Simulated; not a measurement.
# Cl2N2Zr2, r2SCAN: a self-consistent calculation at fixed positions

Program: an electronic-structure code (development build), plane waves with its own PAW datasets. The cell is strained, with displaced atoms. It was generated, and needn't be a real material.

## Input

Lengths are in Å, energies in eV and positions fractional. Keys for the starting density, mixing and convergence are left out.

```yaml
crystal:
  lattice:
    - [1.91646, 3.242237, -0.011887]
    - [-1.782996, 3.165181, 0.055596]
    - [-0.217206, -2.071217, 9.42742]
  atoms:
    - { symbol: Cl, position: [0.381575, 0.391383, 0.146532] }
    - { symbol: Cl, position: [0.603051, 0.636566, 0.840376] }
    - { symbol: "N", position: [0.198517, 0.183764, 0.608791] }
    - { symbol: "N", position: [0.815973, 0.762878, 0.383214] }
    - { symbol: Zr, position: [0.117991, 0.105465, 0.347183] }
    - { symbol: Zr, position: [0.87499, 0.876149, 0.653015] }
kpoints:
  mp_grid: { grid: [6, 6, 2], shift: [0.5, 0.5, 0.0] }
magnetization:
  spin_polarized: false
scf:
  occupations: { method: fermi_dirac }
  lower_state_search: "off"
hamiltonian:
  pseudopotentials: { kind: paw }
  xc: r2scan
basis:
  ecutwfc: 500
```

## Result

- Free energy: -11338.4497 eV per cell, -1889.7416 eV per atom (its zero depends on the PAW datasets)
- Energy extrapolated to zero smearing: -11338.4497 eV per cell
- Valence electrons: 48
- k-points at the start of the run: 36
- Spin: not polarised

Electrons near each atom are the smooth valence density's integral over a sphere (radii in Å: Cl 1.28, N 1.02, Zr 1.40). The spheres may overlap, only waves up to 11 Å⁻¹ are summed, and the values aren't ionic charges.

| Atom | Electrons |
|---|---|
| Cl 1 | 6.22 |
| Cl 2 | 6.25 |
| N 3 | 4.95 |
| N 4 | 4.96 |
| Zr 5 | 9.99 |
| Zr 6 | 9.96 |

Long-wave Fourier components of the smooth valence density, as the integral over the cell of the density times exp(-iG·r), in electrons:

| h k l | d, Å | Re | Im |
|---|---|---|---|
| 0 0 1 | 9.437 | -12.3 | 0.10 |
| 0 0 2 | 4.718 | -8.08 | -0.27 |
| 1 0 0 | 3.230 | 5.85 | -0.22 |
| 1 0 -1 | 3.195 | -4.05 | 0.53 |
| 1 1 -1 | 3.176 | 5.50 | 1.41 |
| 0 0 3 | 3.146 | 8.56 | -0.66 |
| 0 1 0 | 3.138 | 5.59 | 1.32 |
| 1 1 0 | 3.132 | -4.18 | -0.69 |
| 0 1 -1 | 3.044 | -3.42 | -0.94 |
| 1 0 1 | 2.933 | -15.4 | -0.87 |
| 0 1 1 | 2.915 | -14.5 | 0.26 |
| 1 1 -2 | 2.901 | -14.1 | 0.13 |
| 1 0 -2 | 2.857 | 2.52 | -1.08 |
| 1 1 1 | 2.805 | 2.95 | 0.24 |

This state isn't known to be the ground state.
